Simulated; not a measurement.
# B2Ba2, PBE: a self-consistent calculation at fixed positions

Program: an electronic-structure code (development build), plane waves with its own PAW datasets. The cell is a known structure type with other elements put in, at an estimated volume. It was generated, and needn't be a real material.

## Input

Lengths are in Å, energies in eV and positions fractional. Keys for the starting density, mixing and convergence are left out.

```yaml
crystal:
  lattice:
    - [4.706861, 0.0, 0.0]
    - [2.35343, -5.602885, 0.0]
    - [0.0, 0.0, -3.820819]
  atoms:
    - { symbol: B, position: [0.558, 0.884, 0.25] }
    - { symbol: B, position: [0.442, 0.116, 0.75] }
    - { symbol: Ba, position: [0.858, 0.284, 0.25] }
    - { symbol: Ba, position: [0.142, 0.716, 0.75] }
kpoints:
  mp_grid: { grid: [4, 3, 5], shift: [0.0, 0.0, 0.0] }
magnetization:
  spin_polarized: false
scf:
  occupations: { method: gaussian, width: 0.0273 }
  lower_state_search: "off"
hamiltonian:
  pseudopotentials: { kind: paw }
  xc: pbe
basis:
  ecutwfc: 420
```

## Result

- Free energy: -12207.9009 eV per cell, -3051.9752 eV per atom (its zero depends on the PAW datasets)
- Energy extrapolated to zero smearing: -12207.9000 eV per cell
- Valence electrons: 26
- k-points at the start of the run: 21
- Spin: not polarised

Electrons near each atom are the smooth valence density's integral over a sphere (radii in Å: B 1.15, Ba 1.40). The spheres may overlap, only waves up to 11 Å⁻¹ are summed, and the values aren't ionic charges.

| Atom | Electrons |
|---|---|
| B 1 | 2.28 |
| B 2 | 2.28 |
| Ba 3 | 7.43 |
| Ba 4 | 7.43 |

Long-wave Fourier components of the smooth valence density, as its integral over the cell times exp(-iG·r), in electrons:

| h k l | d, Å | Re | Im |
|---|---|---|---|
| 0 1 0 | 5.603 | 0.80 | 0.00 |
| 1 0 0 | 4.340 | 3.12 | 0.00 |
| 1 1 0 | 4.340 | 3.12 | 0.00 |
| 0 1 1 | 3.157 | -5.29 | 0.00 |
| 0 1 -1 | 3.157 | 5.29 | 0.00 |
| 1 2 0 | 2.926 | -6.84 | 0.00 |
| 1 -1 0 | 2.926 | -6.83 | 0.00 |
| 1 0 1 | 2.868 | 5.86 | 0.00 |
| 1 0 -1 | 2.868 | -5.86 | 0.00 |
| 1 1 1 | 2.868 | -5.87 | 0.00 |
| 1 1 -1 | 2.868 | 5.87 | 0.00 |
| 0 2 0 | 2.801 | -5.44 | 0.00 |
| 2 1 0 | 2.353 | 5.03 | 0.00 |
| 1 2 1 | 2.323 | -2.75 | 0.00 |

This state isn't known to be the ground state.
